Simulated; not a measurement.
# Ag4Cd4, r2SCAN: a self-consistent calculation at fixed positions

Program: an electronic-structure code (development build), plane waves with its own PAW datasets. The cell is a known structure type with other elements put in, at an estimated volume, with no exact symmetry. It was generated, and needn't be a real material.

## Input

Lengths are in Å, energies in eV and positions fractional. Keys for the starting density, mixing and convergence are left out.

```yaml
crystal:
  lattice:
    - [6.57355148, 3.26891239, -0.05043525]
    - [-0.05944682, 6.65671942, -0.00719151]
    - [-0.02341925, -0.00359575, 3.3148532]
  atoms:
    - { symbol: Ag, position: [0.987614, 0.010779, 0.993045] }
    - { symbol: Ag, position: [0.985877, 0.503946, 0.999891] }
    - { symbol: Ag, position: [0.506871, 0.260265, 0.988336] }
    - { symbol: Ag, position: [0.49992, 0.750837, 0.00731] }
    - { symbol: Cd, position: [0.249514, 0.128091, 0.498831] }
    - { symbol: Cd, position: [0.249891, 0.623537, 0.515053] }
    - { symbol: Cd, position: [0.749257, 0.374944, 0.499987] }
    - { symbol: Cd, position: [0.759022, 0.859583, 0.49603] }
kpoints:
  mp_grid: { grid: [3, 3, 5], shift: [0.0, 0.0, 0.5] }
magnetization:
  spin_polarized: false
scf:
  occupations: { method: methfessel_paxton, width: 0.0524 }
  lower_state_search: "off"
hamiltonian:
  pseudopotentials: { kind: paw }
  xc: r2scan
basis:
  ecutwfc: 500
```

## Result

- Free energy: -63488.7386 eV per cell, -7936.0923 eV per atom (its zero depends on the PAW datasets)
- Energy extrapolated to zero smearing: -63488.7381 eV per cell
- Valence electrons: 156
- k-points at the start of the run: 23
- Spin: not polarised

Electrons near each atom are the smooth valence density's integral over a sphere (radii in Å: Ag 1.40, Cd 1.40). The spheres may overlap, only waves up to 11 Å⁻¹ are summed, and the values aren't ionic charges.

| Atom | Electrons |
|---|---|
| Ag 1 | 18.13 |
| Ag 2 | 18.16 |
| Ag 3 | 18.13 |
| Ag 4 | 18.13 |
| Cd 5 | 18.78 |
| Cd 6 | 18.79 |
| Cd 7 | 18.87 |
| Cd 8 | 18.83 |

Long-wave Fourier components of the smooth valence density, as its integral over the cell times exp(-iG·r), in electrons:

| h k l | d, Å | Re | Im |
|---|---|---|---|
| 1 0 0 | 6.602 | 0.91 | 3.59 |
| 0 1 0 | 5.987 | -2.67 | 0.10 |
| 1 1 0 | 5.901 | 1.01 | -1.13 |
| 1 -1 0 | 3.702 | 2.07 | -1.02 |
| 2 1 0 | 3.641 | -2.00 | -0.22 |
| 1 2 0 | 3.328 | -3.31 | -4.52 |
| 0 0 1 | 3.315 | -3.22 | 1.87 |
| 2 0 0 | 3.301 | -3.56 | 4.71 |
| 0 2 0 | 2.993 | -2.91 | -0.81 |
| 1 0 -1 | 2.979 | -2.22 | 2.41 |
| 2 2 0 | 2.950 | 1.56 | 4.69 |
| 1 0 1 | 2.946 | 0.63 | 2.77 |
| 0 1 1 | 2.905 | 1.22 | -1.72 |
| 1 1 -1 | 2.900 | 4.09 | -2.44 |

This state isn't known to be the ground state.
